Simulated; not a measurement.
# Pt3Zn3Ba2O4, a composed functional: a self-consistent calculation at fixed positions

Program: an electronic-structure code (development build), plane waves with its own PAW datasets. The cell is a stack of two films. It was generated, and needn't be a real material.

## Input

Lengths are in Å, energies in eV and positions fractional. Keys for the starting density, mixing and convergence are left out.

```yaml
crystal:
  lattice:
    - [3.723443, 0.046537, 0.003604]
    - [-0.049972, -3.959282, 0.013096]
    - [0.013209, -0.044703, 13.467897]
  atoms:
    - { symbol: Pt, position: [0.607026, 0.011489, 0.078478] }
    - { symbol: Pt, position: [0.593342, 0.484078, 0.223823] }
    - { symbol: Pt, position: [0.600568, 0.984113, 0.376735] }
    - { symbol: Zn, position: [0.106444, 0.500756, 0.066501] }
    - { symbol: Zn, position: [0.055135, 0.99241, 0.217331] }
    - { symbol: Zn, position: [0.124374, 0.536238, 0.381681] }
    - { symbol: Ba, position: [0.457375, 0.767668, 0.594689] }
    - { symbol: Ba, position: [0.955173, 0.249206, 0.846269] }
    - { symbol: O, position: [0.918937, 0.224319, 0.525308] }
    - { symbol: O, position: [0.4646, 0.75901, 0.778581] }
    - { symbol: O, position: [0.879537, 0.256445, 0.638884] }
    - { symbol: O, position: [0.449373, 0.743378, 0.904775] }
kpoints:
  mp_grid: { grid: [5, 5, 2], shift: [0.0, 0.5, 0.0] }
magnetization:
  spin_polarized: false
scf:
  occupations: { method: gaussian, width: 0.0175 }
  lower_state_search: "off"
hamiltonian:
  pseudopotentials: { kind: paw }
  xc: { exchange: { rpbe: 0.84, b88: 0.16 }, correlation: pbe }
basis:
  ecutwfc: 420
```

## Result

- Free energy: -61798.2334 eV per cell, -5149.8528 eV per atom (its zero depends on the PAW datasets)
- Energy extrapolated to zero smearing: -61798.2328 eV per cell
- Valence electrons: 134
- k-points at the start of the run: 26
- Spin: not polarised

Electrons near each atom are the smooth valence density's integral over a sphere (radii in Å: Pt 1.40, Zn 1.40, Ba 1.40, O 0.95). The spheres may overlap, only waves up to 11 Å⁻¹ are summed, and the values aren't ionic charges.

| Atom | Electrons |
|---|---|
| Pt 1 | 16.96 |
| Pt 2 | 16.99 |
| Pt 3 | 16.92 |
| Zn 4 | 11.21 |
| Zn 5 | 11.43 |
| Zn 6 | 11.27 |
| Ba 7 | 7.47 |
| Ba 8 | 7.40 |
| O 9 | 5.57 |
| O 10 | 5.53 |
| O 11 | 5.62 |
| O 12 | 5.46 |

Long-wave Fourier components of the smooth valence density, as its integral over the cell times exp(-iG·r), in electrons:

| h k l | d, Å | Re | Im |
|---|---|---|---|
| 0 0 1 | 13.468 | 4.12 | -34.4 |
| 0 0 2 | 6.734 | -6.55 | -4.17 |
| 0 0 3 | 4.489 | -0.63 | -8.51 |
| 0 1 0 | 3.958 | 5.27 | 1.86 |
| 0 1 1 | 3.804 | -1.86 | 1.52 |
| 0 1 -1 | 3.791 | -0.35 | 3.85 |
| 1 0 0 | 3.723 | -10.2 | 10.4 |
| 1 0 1 | 3.590 | 0.20 | 0.98 |
| 1 0 -1 | 3.586 | -9.06 | -5.97 |
| 0 1 2 | 3.422 | -4.61 | -3.10 |
| 0 1 -2 | 3.402 | 12.4 | -2.40 |
| 0 0 4 | 3.367 | -17.4 | -10.6 |
| 1 0 2 | 3.261 | 10.4 | -6.19 |
| 1 0 -2 | 3.255 | -1.14 | 1.82 |

This state isn't known to be the ground state.
